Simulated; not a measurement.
# Fe2Mn2O6, PBE +U: a self-consistent calculation at fixed positions

Program: an electronic-structure code (development build), plane waves with its own PAW datasets. The cell is a known structure type with other elements put in, at an estimated volume. It was generated, and needn't be a real material.

## Input

Lengths are in Å, energies in eV and positions fractional. Keys for the starting density, mixing and convergence are left out.

```yaml
crystal:
  lattice:
    - [2.51431541, 4.35491738, 0.0]
    - [-2.51431541, 4.35491738, 0.0]
    - [-2.51431541, 1.45163614, 4.6399112]
  atoms:
    - { symbol: Fe, position: [0.3554, 0.2892, 0.0662], spin: 4.0 }
    - { symbol: Fe, position: [0.6446, 0.7108, 0.9338], spin: 4.0 }
    - { symbol: Mn, position: [0.14638, 0.70724, 0.43914], spin: 4.5 }
    - { symbol: Mn, position: [0.85362, 0.29276, 0.56086], spin: 4.5 }
    - { symbol: O, position: [0.56221, 0.21617, 0.73506] }
    - { symbol: O, position: [0.22162, 0.82715, 0.73506] }
    - { symbol: O, position: [0.95123, 0.48656, 0.73506] }
    - { symbol: O, position: [0.43779, 0.78383, 0.26494] }
    - { symbol: O, position: [0.77838, 0.17285, 0.26494] }
    - { symbol: O, position: [0.04877, 0.51344, 0.26494] }
kpoints:
  mp_grid: { grid: [4, 5, 4], shift: [0.0, 0.0, 0.0] }
magnetization:
  spin_polarized: true
scf:
  occupations: { method: fermi_dirac }
hamiltonian:
  pseudopotentials: { kind: paw }
  xc: pbe
  hubbard:
    projectors: all-electron-ortho-atomic
    sites:
      - { species: Fe, l: d, u_eff: 3.2 }
      - { species: Mn, l: d, u_eff: 2.8 }
basis:
  ecutwfc: 420
```

## Result

- Free energy: -20156.7691 eV per cell, -2015.6769 eV per atom (its zero depends on the PAW datasets)
- Energy extrapolated to zero smearing: -20156.7447 eV per cell
- Valence electrons: 98
- k-points at the start of the run: 42 (the crystal's symmetry wasn't imposed)
- Spin: collinear
- Total spin moment of the cell: about 2.0 μB

Electrons near each atom are the smooth valence density's integral over a sphere (radii in Å: Fe 1.40, Mn 1.40, O 0.95). The spheres may overlap, only waves up to 11 Å⁻¹ are summed, and the values aren't ionic charges. The spin moments are the program's own, from other spheres that don't overlap.

| Atom | Electrons | Spin moment, μB |
|---|---|---|
| Fe 1 | 15.47 | 3.48 |
| Fe 2 | 15.47 | 3.48 |
| Mn 3 | 15.49 | -2.67 |
| Mn 4 | 15.49 | -2.67 |
| O 5 | 5.72 | 0.11 |
| O 6 | 5.73 | 0.10 |
| O 7 | 5.72 | 0.11 |
| O 8 | 5.73 | 0.10 |
| O 9 | 5.72 | 0.11 |
| O 10 | 5.72 | 0.10 |

Long-wave Fourier components of the smooth valence density, as the integral over the cell of the density times exp(-iG·r), in electrons:

| h k l | d, Å | Re | Im |
|---|---|---|---|
| 0 0 1 | 4.640 | -1.35 | 0.00 |
| 0 1 1 | 4.156 | 0.61 | 0.02 |
| 1 0 0 | 4.156 | 0.61 | 0.00 |
| 1 1 0 | 4.156 | 0.60 | 0.03 |
| 0 1 0 | 3.692 | -15.2 | -0.01 |
| 1 0 -1 | 3.692 | -15.2 | -0.03 |
| 1 1 1 | 3.692 | -15.2 | -0.04 |
| 1 1 -1 | 2.719 | -32.9 | 0.06 |
| 0 1 2 | 2.719 | -32.9 | 0.04 |
| 1 0 1 | 2.719 | -32.9 | 0.02 |
| 1 -1 -1 | 2.514 | 27.1 | 0.00 |
| 1 2 1 | 2.514 | 27.1 | -0.01 |
| 2 1 0 | 2.514 | 27.1 | -0.01 |
| 0 1 -1 | 2.346 | 0.22 | -0.08 |

This state isn't known to be the ground state.
